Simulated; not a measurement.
# La2Al8Co2, PBE: a self-consistent calculation at fixed positions

Program: an electronic-structure code (development build), plane waves with its own PAW datasets. The cell is strained, with displaced atoms. It was generated, and needn't be a real material.

## Input

Lengths are in Å, energies in eV and positions fractional. Keys for the starting density, mixing and convergence are left out.

```yaml
crystal:
  lattice:
    - [7.624577, -0.106533, -0.020468]
    - [-0.056469, 3.975916, 0.014453]
    - [-0.018666, 0.024866, 6.66157]
  atoms:
    - { symbol: La, position: [0.258636, 0.993129, 0.398245] }
    - { symbol: La, position: [0.749869, 0.997473, 0.617841] }
    - { symbol: Al, position: [0.993545, 0.997209, 0.994792] }
    - { symbol: Al, position: [0.503077, 0.016728, 0.011937] }
    - { symbol: Al, position: [0.250434, 0.497326, 0.024757] }
    - { symbol: Al, position: [0.747813, 0.507371, 0.976623] }
    - { symbol: Co, position: [0.251022, 0.025666, 0.810952] }
    - { symbol: Co, position: [0.754157, 0.017456, 0.189699] }
    - { symbol: Al, position: [0.049088, 0.503789, 0.711197] }
    - { symbol: Al, position: [0.437032, 0.512523, 0.71178] }
    - { symbol: Al, position: [0.558073, 0.508638, 0.283012] }
    - { symbol: Al, position: [0.940355, 0.496209, 0.292983] }
kpoints:
  mp_grid: { grid: [3, 5, 3], shift: [0.5, 0.0, 0.5] }
magnetization:
  spin_polarized: false
scf:
  occupations: { method: fermi_dirac }
  lower_state_search: "off"
hamiltonian:
  pseudopotentials: { kind: paw }
  xc: pbe
basis:
  ecutwfc: 420
```

## Result

- Free energy: -27057.6517 eV per cell, -2254.8043 eV per atom (its zero depends on the PAW datasets)
- Energy extrapolated to zero smearing: -27057.5930 eV per cell
- Valence electrons: 80
- k-points at the start of the run: 23
- Spin: not polarised

Electrons near each atom are the smooth valence density's integral over a sphere (radii in Å: La 1.40, Al 1.40, Co 1.39). The spheres may overlap, only waves up to 11 Å⁻¹ are summed, and the values aren't ionic charges.

| Atom | Electrons |
|---|---|
| La 1 | 8.37 |
| La 2 | 8.38 |
| Al 3 | 2.52 |
| Al 4 | 2.54 |
| Al 5 | 2.46 |
| Al 6 | 2.53 |
| Co 7 | 17.18 |
| Co 8 | 17.25 |
| Al 9 | 2.29 |
| Al 10 | 2.30 |
| Al 11 | 2.34 |
| Al 12 | 2.27 |

Long-wave Fourier components of the smooth valence density, as the integral over the cell of the density times exp(-iG·r), in electrons:

| h k l | d, Å | Re | Im |
|---|---|---|---|
| 1 0 0 | 7.622 | -0.17 | 0.24 |
| 0 0 1 | 6.661 | 5.04 | 0.55 |
| 1 0 -1 | 5.029 | -20.4 | 0.47 |
| 1 0 1 | 5.003 | 20.9 | 0.55 |
| 0 1 0 | 3.975 | 35.4 | -3.43 |
| 2 0 0 | 3.811 | -36.3 | 1.75 |
| 1 -1 0 | 3.566 | 0.59 | 0.17 |
| 1 1 0 | 3.484 | -0.61 | 0.09 |
| 0 1 1 | 3.424 | 3.83 | -1.44 |
| 0 1 -1 | 3.402 | 2.58 | -1.92 |
| 0 0 2 | 3.331 | -17.3 | -0.20 |
| 2 0 -1 | 3.316 | -3.95 | 0.24 |
| 2 0 1 | 3.300 | -2.58 | -0.51 |
| 1 -1 -1 | 3.155 | -17.1 | -3.02 |

This state isn't known to be the ground state. Spin polarisation was switched off, and a magnetic state may lie much lower.
